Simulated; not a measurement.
# Be8B2, a composed functional: a self-consistent calculation at fixed positions

Program: an electronic-structure code (development build), plane waves with its own PAW datasets. The cell is a slab in vacuum. It was generated, and needn't be a real material.

## Input

Lengths are in Å, energies in eV and positions fractional. Keys for the starting density, mixing and convergence are left out.

```yaml
crystal:
  lattice:
    - [6.950406, 0.0, 0.0]
    - [-0.046472, 3.319844, 0.0]
    - [0.0, 0.0, 14.255332]
  atoms:
    - { symbol: Be, position: [0.997259, 0.023812, 0.070772] }
    - { symbol: Be, position: [0.007978, 0.439051, 0.1875] }
    - { symbol: Be, position: [0.460117, 0.021944, 0.188607] }
    - { symbol: Be, position: [0.514658, 0.525379, 0.067744] }
    - { symbol: B, position: [0.184181, 0.954746, 0.185143] }
    - { symbol: B, position: [0.831989, 0.449255, 0.069713] }
    - { symbol: Be, position: [0.313832, 0.961162, 0.062365] }
    - { symbol: Be, position: [0.31508, 0.454494, 0.174979] }
    - { symbol: Be, position: [0.705466, 0.485985, 0.178277] }
    - { symbol: Be, position: [0.695371, 0.9573, 0.057186] }
kpoints:
  mp_grid: { grid: [3, 5, 1], shift: [0.0, 0.0, 0.0] }
magnetization:
  spin_polarized: false
scf:
  occupations: { method: fermi_dirac }
  lower_state_search: "off"
hamiltonian:
  pseudopotentials: { kind: paw }
  xc: { exchange: rpw86, correlation: none }
basis:
  ecutwfc: 420
```

## Result

- Free energy: -1032.5146 eV per cell, -103.2515 eV per atom (its zero depends on the PAW datasets)
- Energy extrapolated to zero smearing: -1032.4741 eV per cell
- Valence electrons: 22
- k-points at the start of the run: 8
- Spin: not polarised

Electrons near each atom are the smooth valence density's integral over a sphere (radii in Å: Be 1.31, B 1.15). The spheres may overlap, only waves up to 11 Å⁻¹ are summed, and the values aren't ionic charges.

| Atom | Electrons |
|---|---|
| Be 1 | 2.18 |
| Be 2 | 2.09 |
| Be 3 | 2.32 |
| Be 4 | 2.31 |
| B 5 | 3.00 |
| B 6 | 3.06 |
| Be 7 | 2.07 |
| Be 8 | 2.69 |
| Be 9 | 2.14 |
| Be 10 | 2.37 |

Long-wave Fourier components of the smooth valence density, as its integral over the cell times exp(-iG·r), in electrons:

| h k l | d, Å | Re | Im |
|---|---|---|---|
| 0 0 1 | 14.255 | 13.8 | -13.8 |
| 0 0 2 | 7.128 | 0.08 | -13.5 |
| 1 0 0 | 6.950 | 0.12 | -0.35 |
| 1 0 1 | 6.247 | -1.53 | 0.96 |
| 1 0 -1 | 6.247 | 1.64 | 1.33 |
| 1 0 2 | 4.976 | -0.32 | 3.01 |
| 1 0 -2 | 4.976 | 0.09 | 3.49 |
| 0 0 3 | 4.752 | -4.71 | -4.80 |
| 1 0 3 | 3.922 | 2.33 | 2.51 |
| 1 0 -3 | 3.922 | -2.73 | 2.74 |
| 0 0 4 | 3.564 | -1.56 | -0.04 |
| 2 0 0 | 3.475 | -1.36 | 0.80 |
| 2 0 1 | 3.376 | -0.91 | 2.11 |
| 2 0 -1 | 3.376 | -0.71 | 0.17 |

This state isn't known to be the ground state.
